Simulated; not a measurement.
# W, PBE: a self-consistent calculation at fixed positions

Program: an electronic-structure code (development build), plane waves with its own PAW datasets. The system is an isolated atom, molecule or cluster in a periodic box.

## Input

Lengths are in Å, energies in eV and positions fractional. Keys for the starting density, mixing and convergence are left out.

```yaml
crystal:
  lattice:
    - [10.79575, 0.0, 0.0]
    - [0.0, 10.79575, 0.0]
    - [0.0, 0.0, 10.79575]
  atoms:
    - { symbol: W, position: [0.5, 0.5, 0.5], spin: 4.0 }
kpoints:
  mp_grid: { grid: [1, 1, 1], shift: [0.0, 0.0, 0.0] }
magnetization:
  spin_polarized: true
scf:
  occupations: { method: fermi_dirac, width: 0.038 }
hamiltonian:
  pseudopotentials: { kind: paw }
  xc: pbe
basis:
  ecutwfc: 420
```

## Result

- Free energy: -10376.4305 eV per cell, -10376.4305 eV per atom (its zero depends on the PAW datasets)
- Energy extrapolated to zero smearing: -10376.4305 eV per cell
- Valence electrons: 14
- k-points at the start of the run: 1
- Spin: collinear
- Total spin moment of the cell: about 6.0 μB

Electrons near each atom are the smooth valence density's integral over a sphere (radii in Å: W 1.40). The spheres may overlap, only waves up to 11 Å⁻¹ are summed, and the values aren't ionic charges. The spin moments are the program's own, from other spheres that don't overlap.

| Atom | Electrons | Spin moment, μB |
|---|---|---|
| W 1 | 12.05 | 6.00 |

Long-wave Fourier components of the smooth valence density, as its integral over the cell times exp(-iG·r), in electrons:

| h k l | d, Å | Re | Im |
|---|---|---|---|
| 0 0 1 | 10.796 | -13.2 | 0.00 |
| 0 1 0 | 10.796 | -13.2 | 0.00 |
| 1 0 0 | 10.796 | -13.2 | 0.00 |
| 0 1 1 | 7.634 | 12.5 | 0.00 |
| 0 1 -1 | 7.634 | 12.5 | 0.00 |
| 1 0 1 | 7.634 | 12.5 | 0.00 |
| 1 0 -1 | 7.634 | 12.5 | 0.00 |
| 1 1 0 | 7.634 | 12.5 | 0.00 |
| 1 -1 0 | 7.634 | 12.5 | 0.00 |
| 1 1 1 | 6.233 | -11.8 | 0.00 |
| 1 1 -1 | 6.233 | -11.8 | 0.00 |
| 1 -1 1 | 6.233 | -11.8 | 0.00 |
| 1 -1 -1 | 6.233 | -11.8 | 0.00 |
| 0 0 2 | 5.398 | 11.2 | 0.00 |

This state isn't known to be the ground state.
